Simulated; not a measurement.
# Mo2Ta2N2, HSE06: a self-consistent calculation at fixed positions

Program: an electronic-structure code (development build), plane waves with its own PAW datasets. The cell is strained, with displaced atoms. It was generated, and needn't be a real material.

## Input

Lengths are in Å, energies in eV and positions fractional. Keys for the starting density, mixing and convergence are left out.

```yaml
crystal:
  lattice:
    - [3.027434, -0.032204, 0.004172]
    - [-0.032204, 3.052053, 0.002574]
    - [0.010561, 0.006516, 7.748004]
  atoms:
    - { symbol: Mo, position: [0.025304, 0.555624, 0.898353], spin: 2.0 }
    - { symbol: Mo, position: [0.541095, 0.988148, 0.108356], spin: 2.0 }
    - { symbol: Ta, position: [0.008582, 0.430078, 0.318332] }
    - { symbol: Ta, position: [0.468976, 0.985899, 0.66524] }
    - { symbol: "N", position: [0.048773, 0.537391, 0.623115] }
    - { symbol: "N", position: [0.548141, 0.968523, 0.392977] }
kpoints:
  mp_grid: { grid: [4, 4, 1], shift: [0, 0, 0] }
magnetization:
  spin_polarized: true
scf:
  occupations: { method: fermi_dirac }
hamiltonian:
  pseudopotentials: { kind: paw }
  xc: hse06
basis:
  ecutwfc: 420
```

## Result

The hybrid ran on the mesh above. Its free energy and density were then corrected to a 6×6×3 mesh, by adding the change that a PBE run showed between the two meshes.

- Free energy: -30552.3715 eV per cell, -5092.0619 eV per atom (its zero depends on the PAW datasets)
- Valence electrons: 64
- k-points at the start of the run: 10
- Spin: collinear, with every site's spin moment under 0.01 μB

Electrons near each atom are the smooth valence density's integral over a sphere (radii in Å: Mo 1.40, Ta 1.40, N 1.02). The spheres may overlap, only waves up to 11 Å⁻¹ are summed, and the values aren't ionic charges.

| Atom | Electrons |
|---|---|
| Mo 1 | 13.10 |
| Mo 2 | 13.20 |
| Ta 3 | 11.66 |
| Ta 4 | 11.90 |
| N 5 | 5.25 |
| N 6 | 5.16 |

Long-wave Fourier components of the smooth valence density, as its integral over the cell times exp(-iG·r), in electrons:

| h k l | d, Å | Re | Im |
|---|---|---|---|
| 0 0 1 | 7.748 | 2.41 | -0.61 |
| 0 0 2 | 3.874 | -3.79 | -1.32 |
| 0 1 0 | 3.051 | 1.13 | 2.53 |
| 1 0 0 | 3.027 | 0.25 | -0.91 |
| 0 1 1 | 2.841 | -5.08 | -0.33 |
| 0 1 -1 | 2.838 | 3.32 | 4.64 |
| 1 0 1 | 2.822 | 4.93 | 3.20 |
| 1 0 -1 | 2.817 | -2.91 | -0.79 |
| 0 0 3 | 2.583 | 8.40 | 1.47 |
| 0 1 2 | 2.399 | 1.24 | -11.0 |
| 0 1 -2 | 2.395 | 0.12 | 15.0 |
| 1 0 2 | 2.388 | -0.84 | 14.3 |
| 1 0 -2 | 2.382 | -0.92 | -12.5 |
| 1 -1 0 | 2.172 | -21.7 | 3.48 |

This state isn't known to be the ground state.
